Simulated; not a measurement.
# Pb2Tl4Zr2Se8, PBE: a self-consistent calculation at fixed positions

Program: an electronic-structure code (development build), plane waves with its own PAW datasets. The cell is a known structure type with other elements put in, then strained and with its atoms displaced. It was generated, and needn't be a real material.

## Input

Lengths are in Å, energies in eV and positions fractional. Keys for the starting density, mixing and convergence are left out.

```yaml
crystal:
  lattice:
    - [-0.110698, 8.251623, -0.023875]
    - [7.639667, -4.230003, -0.000755]
    - [2.18306, -0.011279, -6.322639]
  atoms:
    - { symbol: Pb, position: [0.610093, 0.001942, 0.770126] }
    - { symbol: Pb, position: [0.358591, 0.006566, 0.272332] }
    - { symbol: Tl, position: [0.640466, 0.478471, 0.75038] }
    - { symbol: Tl, position: [0.138519, 0.512555, 0.718702] }
    - { symbol: Tl, position: [0.357396, 0.488181, 0.220301] }
    - { symbol: Tl, position: [0.862326, 0.47734, 0.240531] }
    - { symbol: Zr, position: [0.057803, 0.979068, 0.758312] }
    - { symbol: Zr, position: [0.851623, 0.986519, 0.298486] }
    - { symbol: Se, position: [0.222509, 0.191888, 0.988801] }
    - { symbol: Se, position: [0.055984, 0.84099, 0.507994] }
    - { symbol: Se, position: [0.79342, 0.809844, 0.010515] }
    - { symbol: Se, position: [0.035999, 0.208714, 0.490484] }
    - { symbol: Se, position: [0.421284, 0.207981, 0.619097] }
    - { symbol: Se, position: [0.253813, 0.79366, 0.956692] }
    - { symbol: Se, position: [0.53229, 0.783559, 0.429993] }
    - { symbol: Se, position: [0.783968, 0.201659, 0.037668] }
kpoints:
  mp_grid: { grid: [3, 3, 3], shift: [0.5, 0.0, 0.5] }
magnetization:
  spin_polarized: false
scf:
  occupations: { method: fermi_dirac }
  lower_state_search: "off"
hamiltonian:
  pseudopotentials: { kind: paw }
  xc: pbe
basis:
  ecutwfc: 420
```

## Result

- Free energy: -121715.2658 eV per cell, -7607.2041 eV per atom (its zero depends on the PAW datasets)
- Energy extrapolated to zero smearing: -121715.2541 eV per cell
- Valence electrons: 232
- k-points at the start of the run: 14
- Spin: not polarised

Electrons near each atom are the smooth valence density's integral over a sphere (radii in Å: Pb 1.40, Tl 1.40, Zr 1.40, Se 1.40). The spheres may overlap, only waves up to 11 Å⁻¹ are summed, and the values aren't ionic charges.

| Atom | Electrons |
|---|---|
| Pb 1 | 12.03 |
| Pb 2 | 12.10 |
| Tl 3 | 11.30 |
| Tl 4 | 11.24 |
| Tl 5 | 11.27 |
| Tl 6 | 11.20 |
| Zr 7 | 10.68 |
| Zr 8 | 10.37 |
| Se 9 | 15.15 |
| Se 10 | 15.47 |
| Se 11 | 15.34 |
| Se 12 | 15.41 |
| Se 13 | 15.18 |
| Se 14 | 15.09 |
| Se 15 | 15.25 |
| Se 16 | 15.20 |

Long-wave Fourier components of the smooth valence density, as its integral over the cell times exp(-iG·r), in electrons:

| h k l | d, Å | Re | Im |
|---|---|---|---|
| 1 -1 0 | 7.236 | 11.8 | 1.30 |
| 0 1 0 | 7.163 | 37.7 | -3.17 |
| 1 0 0 | 7.065 | 9.10 | -10.4 |
| 0 0 1 | 6.319 | 2.31 | 4.62 |
| 0 1 1 | 5.769 | 4.63 | 0.55 |
| 1 -1 -1 | 5.190 | -25.3 | -0.56 |
| 1 0 1 | 5.157 | 9.14 | 7.85 |
| 1 -1 1 | 4.421 | 8.15 | 0.89 |
| 1 0 -1 | 4.362 | -8.44 | 11.3 |
| 1 -2 0 | 4.183 | 7.08 | 3.86 |
| 2 -1 0 | 4.125 | -5.58 | -1.98 |
| 0 1 -1 | 4.116 | -7.16 | -2.84 |
| 1 1 0 | 4.084 | 0.24 | -4.02 |
| 1 -2 -1 | 4.059 | 2.83 | -4.65 |

This state isn't known to be the ground state.
